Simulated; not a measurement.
# O2Cr6, r2SCAN0: a self-consistent calculation at fixed positions

Program: an electronic-structure code (development build), plane waves with its own PAW datasets. The cell matches entry 1528029 of the Crystallography Open Database, at 1.018 times its volume per atom.

## Input

Lengths are in Å, energies in eV and positions fractional. Keys for the starting density, mixing and convergence are left out.

```yaml
crystal:
  lattice:
    - [4.57033, 0.0, 0.0]
    - [0.0, 4.57033, 0.0]
    - [0.0, 0.0, 4.57033]
  atoms:
    - { symbol: O, position: [0.0, 0.0, 0.0] }
    - { symbol: O, position: [0.5, 0.5, 0.5] }
    - { symbol: Cr, position: [0.25, 0.0, 0.5] }
    - { symbol: Cr, position: [0.5, 0.75, 0.0] }
    - { symbol: Cr, position: [0.75, 0.0, 0.5] }
    - { symbol: Cr, position: [0.5, 0.25, 0.0] }
    - { symbol: Cr, position: [0.0, 0.5, 0.75] }
    - { symbol: Cr, position: [0.0, 0.5, 0.25] }
kpoints:
  mp_grid: { grid: [2, 2, 2], shift: [0, 0, 0] }
magnetization:
  spin_polarized: false
scf:
  occupations: { method: fermi_dirac }
hamiltonian:
  pseudopotentials: { kind: paw }
  xc: r2scan0
basis:
  ecutwfc: 500
```

## Result

The hybrid ran on the mesh above. Its free energy and density were then corrected to a 4×4×4 mesh, by adding the change that an r2SCAN run showed between the two meshes.

- Free energy: -21401.7194 eV per cell, -2675.2149 eV per atom (its zero depends on the PAW datasets)
- Valence electrons: 96
- k-points at the start of the run: 4
- Spin: not polarised

Electrons near each atom are the smooth valence density's integral over a sphere (radii in Å: O 0.95, Cr 1.40). The spheres may overlap, only waves up to 11 Å⁻¹ are summed, and the values aren't ionic charges.

| Atom | Electrons |
|---|---|
| O 1 | 5.49 |
| O 2 | 5.49 |
| Cr 3 | 13.52 |
| Cr 4 | 13.52 |
| Cr 5 | 13.52 |
| Cr 6 | 13.52 |
| Cr 7 | 13.52 |
| Cr 8 | 13.52 |

Long-wave Fourier components of the smooth valence density, as its integral over the cell times exp(-iG·r), in electrons:

| h k l | d, Å | Re | Im |
|---|---|---|---|
| 0 1 1 | 3.232 | -10.5 | 0.00 |
| 0 1 -1 | 3.232 | -10.5 | 0.00 |
| 1 0 1 | 3.232 | -10.5 | 0.00 |
| 1 0 -1 | 3.232 | -10.5 | 0.00 |
| 1 1 0 | 3.232 | -10.5 | 0.00 |
| 1 -1 0 | 3.232 | -10.5 | 0.00 |
| 0 0 2 | 2.285 | 22.4 | 0.00 |
| 0 2 0 | 2.285 | 22.4 | 0.00 |
| 2 0 0 | 2.285 | 22.4 | 0.00 |
| 0 1 2 | 2.044 | 26.6 | 0.00 |
| 0 1 -2 | 2.044 | 26.6 | 0.00 |
| 0 2 1 | 2.044 | -26.6 | 0.00 |
| 0 2 -1 | 2.044 | -26.6 | 0.00 |
| 1 0 2 | 2.044 | -26.6 | 0.00 |

This state isn't known to be the ground state.
